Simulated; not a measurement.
# Co2O6La2, PBE +U: a self-consistent calculation at fixed positions

Program: an electronic-structure code (development build), plane waves with its own PAW datasets. The cell is a known structure type with other elements put in, at an estimated volume. It was generated, and needn't be a real material.

## Input

Lengths are in Å, energies in eV and positions fractional. Keys for the starting density, mixing and convergence are left out.

```yaml
crystal:
  lattice:
    - [3.96995263, 0.0, 0.0]
    - [0.0, 3.96995263, 0.0]
    - [0.0, 0.0, 7.93990526]
  atoms:
    - { symbol: Co, position: [0.0, 0.0, 0.0], spin: 4.0 }
    - { symbol: Co, position: [0.0, 0.0, 0.5], spin: 4.0 }
    - { symbol: O, position: [0.5, 0.0, 0.0] }
    - { symbol: O, position: [0.5, 0.0, 0.5] }
    - { symbol: O, position: [0.0, 0.5, 0.0] }
    - { symbol: O, position: [0.0, 0.5, 0.5] }
    - { symbol: O, position: [0.0, 0.0, 0.25] }
    - { symbol: O, position: [0.0, 0.0, 0.75] }
    - { symbol: La, position: [0.5, 0.5, 0.25] }
    - { symbol: La, position: [0.5, 0.5, 0.75] }
kpoints:
  mp_grid: { grid: [5, 5, 3], shift: [0.0, 0.0, 0.5] }
magnetization:
  spin_polarized: true
scf:
  occupations: { method: fermi_dirac, width: 0.0463 }
hamiltonian:
  pseudopotentials: { kind: paw }
  xc: pbe
  hubbard:
    projectors: all-electron-ortho-atomic
    sites: [{ species: Co, l: d, u_eff: 3.19 }]
basis:
  ecutwfc: 420
```

## Result

- Free energy: -26160.4364 eV per cell, -2616.0436 eV per atom (its zero depends on the PAW datasets)
- Energy extrapolated to zero smearing: -26160.4277 eV per cell
- Valence electrons: 92
- k-points at the start of the run: 38 (the crystal's symmetry wasn't imposed)
- Spin: collinear
- Total spin moment of the cell: about 4.0 μB

Electrons near each atom are the smooth valence density's integral over a sphere (radii in Å: Co 1.39, O 0.95, La 1.40). The spheres may overlap, only waves up to 11 Å⁻¹ are summed, and the values aren't ionic charges. The spin moments are the program's own, from other spheres that don't overlap.

| Atom | Electrons | Spin moment, μB |
|---|---|---|
| Co 1 | 17.09 | 2.00 |
| Co 2 | 17.09 | 2.00 |
| O 3 | 5.64 | -0.05 |
| O 4 | 5.64 | -0.05 |
| O 5 | 5.64 | -0.05 |
| O 6 | 5.64 | -0.05 |
| O 7 | 5.64 | -0.06 |
| O 8 | 5.64 | -0.06 |
| La 9 | 8.02 | 0.01 |
| La 10 | 8.02 | 0.01 |

Long-wave Fourier components of the smooth valence density, as its integral over the cell times exp(-iG·r), in electrons:

| h k l | d, Å | Re | Im |
|---|---|---|---|
| 0 0 2 | 3.970 | 26.5 | 0.00 |
| 0 1 0 | 3.970 | 26.4 | 0.00 |
| 1 0 0 | 3.970 | 26.4 | 0.00 |
| 1 0 1 | 3.551 | 0.02 | 0.00 |
| 1 0 -1 | 3.551 | -0.02 | 0.00 |
| 0 1 2 | 2.807 | 22.3 | 0.00 |
| 0 1 -2 | 2.807 | 22.5 | 0.00 |
| 1 0 2 | 2.807 | 22.4 | 0.00 |
| 1 0 -2 | 2.807 | 22.4 | 0.00 |
| 1 1 0 | 2.807 | 22.4 | 0.00 |
| 1 -1 0 | 2.807 | 22.4 | 0.00 |
| 1 1 1 | 2.647 | -0.03 | 0.00 |
| 1 1 -1 | 2.647 | -0.06 | 0.00 |
| 1 -1 1 | 2.647 | 0.06 | 0.00 |

This state isn't known to be the ground state.
